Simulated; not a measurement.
# Ca4Ga4Sn4, r2SCAN: a self-consistent calculation at fixed positions

Program: an electronic-structure code (development build), plane waves with its own PAW datasets. The cell is a known structure type with other elements put in, at an estimated volume. It was generated, and needn't be a real material.

## Input

Lengths are in Å, energies in eV and positions fractional. Keys for the starting density, mixing and convergence are left out.

```yaml
crystal:
  lattice:
    - [4.475144, 0.0, 0.0]
    - [-2.237572, 3.875591, 0.0]
    - [0.0, 0.0, 18.340146]
  atoms:
    - { symbol: Ca, position: [0.0, 0.0, 0.25] }
    - { symbol: Ca, position: [0.0, 0.0, 0.75] }
    - { symbol: Ga, position: [0.3333, 0.6667, 0.1467] }
    - { symbol: Ga, position: [0.6666, 0.3333, 0.6467] }
    - { symbol: Ga, position: [0.3333, 0.6667, 0.3533] }
    - { symbol: Ga, position: [0.6667, 0.3334, 0.8533] }
    - { symbol: Sn, position: [0.3333, 0.6667, 0.6145] }
    - { symbol: Sn, position: [0.6666, 0.3333, 0.1145] }
    - { symbol: Sn, position: [0.3333, 0.6667, 0.8855] }
    - { symbol: Sn, position: [0.6667, 0.3334, 0.3855] }
    - { symbol: Ca, position: [0.0, 0.0, 0.0] }
    - { symbol: Ca, position: [0.0, 0.0, 0.5] }
kpoints:
  mp_grid: { grid: [5, 5, 1], shift: [0.0, 0.0, 0.0] }
magnetization:
  spin_polarized: false
scf:
  occupations: { method: methfessel_paxton, width: 0.0159 }
  lower_state_search: "off"
hamiltonian:
  pseudopotentials: { kind: paw }
  xc: r2scan
basis:
  ecutwfc: 500
```

## Result

- Free energy: -46608.5606 eV per cell, -3884.0467 eV per atom (its zero depends on the PAW datasets)
- Energy extrapolated to zero smearing: -46608.5606 eV per cell
- Valence electrons: 148
- k-points at the start of the run: 9
- Spin: not polarised

Electrons near each atom are the smooth valence density's integral over a sphere (radii in Å: Ca 1.40, Ga 1.40, Sn 1.40). The spheres may overlap, only waves up to 11 Å⁻¹ are summed, and the values aren't ionic charges.

| Atom | Electrons |
|---|---|
| Ca 1 | 8.42 |
| Ca 2 | 8.42 |
| Ga 3 | 12.06 |
| Ga 4 | 12.06 |
| Ga 5 | 12.06 |
| Ga 6 | 12.06 |
| Sn 7 | 12.41 |
| Sn 8 | 12.41 |
| Sn 9 | 12.41 |
| Sn 10 | 12.41 |
| Ca 11 | 8.36 |
| Ca 12 | 8.36 |

Long-wave Fourier components of the smooth valence density, as its integral over the cell times exp(-iG·r), in electrons:

| h k l | d, Å | Re | Im |
|---|---|---|---|
| 0 0 2 | 9.170 | -6.52 | 0.00 |
| 0 0 4 | 4.585 | -49.4 | 0.00 |
| 0 1 0 | 3.876 | -13.9 | 0.01 |
| 1 0 0 | 3.876 | -13.9 | -0.01 |
| 1 -1 0 | 3.876 | -13.9 | -0.01 |
| 0 1 1 | 3.792 | 5.92 | 0.00 |
| 0 1 -1 | 3.792 | -5.92 | 0.00 |
| 1 0 1 | 3.792 | -5.92 | 0.00 |
| 1 0 -1 | 3.792 | 5.92 | 0.00 |
| 1 -1 1 | 3.792 | 5.92 | 0.00 |
| 1 -1 -1 | 3.792 | -5.92 | 0.00 |
| 0 1 2 | 3.570 | 2.86 | -0.01 |
| 0 1 -2 | 3.570 | 2.87 | 0.01 |
| 1 0 2 | 3.570 | 2.86 | 0.01 |

This state isn't known to be the ground state.
